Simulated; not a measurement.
# Sr2In2Bi2, PBE: a self-consistent calculation at fixed positions

Program: an electronic-structure code (development build), plane waves with its own PAW datasets. The cell is disordered. It was generated, and needn't be a real material.

## Input

Lengths are in Å, energies in eV and positions fractional. Keys for the starting density, mixing and convergence are left out.

```yaml
crystal:
  lattice:
    - [5.630995, -0.464854, 0.490224]
    - [-1.312955, 6.632036, -1.184966]
    - [-0.085162, -0.119903, 5.372834]
  atoms:
    - { symbol: Sr, position: [0.981576, 0.599209, 0.166219] }
    - { symbol: Sr, position: [0.588902, 0.344296, 0.634958] }
    - { symbol: In, position: [0.562341, 0.778417, 0.987108] }
    - { symbol: In, position: [0.995339, 0.066729, 0.642441] }
    - { symbol: Bi, position: [0.45962, 0.84343, 0.513378] }
    - { symbol: Bi, position: [0.24387, 0.10419, 0.131712] }
kpoints:
  mp_grid: { grid: [4, 3, 4], shift: [0.0, 0.0, 0.5] }
magnetization:
  spin_polarized: false
scf:
  occupations: { method: fermi_dirac }
  lower_state_search: "off"
hamiltonian:
  pseudopotentials: { kind: paw }
  xc: pbe
basis:
  ecutwfc: 420
```

## Result

- Free energy: -43077.4153 eV per cell, -7179.5692 eV per atom (its zero depends on the PAW datasets)
- Energy extrapolated to zero smearing: -43077.3469 eV per cell
- Valence electrons: 76
- k-points at the start of the run: 24
- Spin: not polarised

Electrons near each atom are the smooth valence density's integral over a sphere (radii in Å: Sr 1.40, In 1.40, Bi 1.40). The spheres may overlap, only waves up to 11 Å⁻¹ are summed, and the values aren't ionic charges.

| Atom | Electrons |
|---|---|
| Sr 1 | 8.05 |
| Sr 2 | 8.08 |
| In 3 | 11.57 |
| In 4 | 11.47 |
| Bi 5 | 13.00 |
| Bi 6 | 12.91 |

Long-wave Fourier components of the smooth valence density, as its integral over the cell times exp(-iG·r), in electrons:

| h k l | d, Å | Re | Im |
|---|---|---|---|
| 0 1 0 | 6.476 | 18.7 | 7.44 |
| 1 0 0 | 5.437 | -9.38 | -5.93 |
| 0 0 1 | 5.275 | -1.00 | 0.58 |
| 1 -1 0 | 4.880 | 5.43 | 1.68 |
| 0 1 -1 | 4.502 | -8.54 | 1.10 |
| 1 -1 1 | 3.888 | -2.79 | 1.59 |
| 1 0 1 | 3.823 | -7.38 | -5.96 |
| 0 1 1 | 3.773 | -0.34 | 6.75 |
| 1 0 -1 | 3.750 | 11.1 | 0.79 |
| 1 1 0 | 3.692 | -5.00 | -22.6 |
| 1 -1 -1 | 3.338 | 13.6 | -7.70 |
| 0 2 0 | 3.238 | -3.73 | -3.81 |
| 1 -2 0 | 3.197 | 27.3 | 19.8 |
| 1 1 -1 | 3.159 | -13.6 | -17.3 |

This state isn't known to be the ground state.
